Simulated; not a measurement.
# CuF3K, a composed functional: a self-consistent calculation at fixed positions

Program: an electronic-structure code (development build), plane waves with its own PAW datasets. The cell is a known structure type with other elements put in, at an estimated volume. It was generated, and needn't be a real material.

## Input

Lengths are in Å, energies in eV and positions fractional. Keys for the starting density, mixing and convergence are left out.

```yaml
crystal:
  lattice:
    - [4.176557, 0.0, 0.0]
    - [0.0, 4.176557, 0.0]
    - [0.0, 0.0, 4.176557]
  atoms:
    - { symbol: Cu, position: [0.5, 0.5, 0.5], spin: 1.0 }
    - { symbol: F, position: [0.5, 0.5, 0.0] }
    - { symbol: F, position: [0.0, 0.5, 0.5] }
    - { symbol: F, position: [0.5, 0.0, 0.5] }
    - { symbol: K, position: [0.0, 0.0, 0.0] }
kpoints:
  mp_grid: { grid: [3, 3, 3], shift: [0, 0, 0] }
magnetization:
  spin_polarized: true
scf:
  occupations: { method: fermi_dirac }
hamiltonian:
  pseudopotentials: { kind: paw }
  xc: { preset: r2scan0, exx: 0.087 }
basis:
  ecutwfc: 500
```

## Result

The hybrid ran on the mesh above. Its free energy and density were then corrected to a 4×4×4 mesh, by adding the change that an r2SCAN run showed between the two meshes.

- Free energy: -10604.5365 eV per cell, -2120.9073 eV per atom (its zero depends on the PAW datasets)
- Valence electrons: 49
- k-points at the start of the run: 4
- Spin: collinear
- Total spin moment of the cell: about 1.0 μB

Electrons near each atom are the smooth valence density's integral over a sphere (radii in Å: Cu 1.40, F 0.96, K 1.40). The spheres may overlap, only waves up to 11 Å⁻¹ are summed, and the values aren't ionic charges. The spin moments are the program's own, from other spheres that don't overlap.

| Atom | Electrons | Spin moment, μB |
|---|---|---|
| Cu 1 | 18.31 | 0.77 |
| F 2 | 6.72 | 0.09 |
| F 3 | 6.72 | 0.09 |
| F 4 | 6.72 | 0.09 |
| K 5 | 7.73 | 0.00 |

Long-wave Fourier components of the smooth valence density, as the integral over the cell of the density times exp(-iG·r), in electrons:

| h k l | d, Å | Re | Im |
|---|---|---|---|
| 0 0 1 | 4.177 | -16.0 | 0.00 |
| 0 1 0 | 4.177 | -16.0 | 0.00 |
| 1 0 0 | 4.177 | -16.0 | 0.00 |
| 0 1 1 | 2.953 | 13.8 | 0.00 |
| 0 1 -1 | 2.953 | 13.8 | 0.00 |
| 1 0 1 | 2.953 | 13.8 | 0.00 |
| 1 0 -1 | 2.953 | 13.8 | 0.00 |
| 1 1 0 | 2.953 | 13.8 | 0.00 |
| 1 -1 0 | 2.953 | 13.8 | 0.00 |
| 1 1 1 | 2.411 | 5.38 | 0.00 |
| 1 1 -1 | 2.411 | 5.38 | 0.00 |
| 1 -1 1 | 2.411 | 5.38 | 0.00 |
| 1 -1 -1 | 2.411 | 5.38 | 0.00 |
| 0 0 2 | 2.088 | 27.5 | 0.00 |

This state isn't known to be the ground state. The atoms' spin moments are those before the correction to the finer mesh.
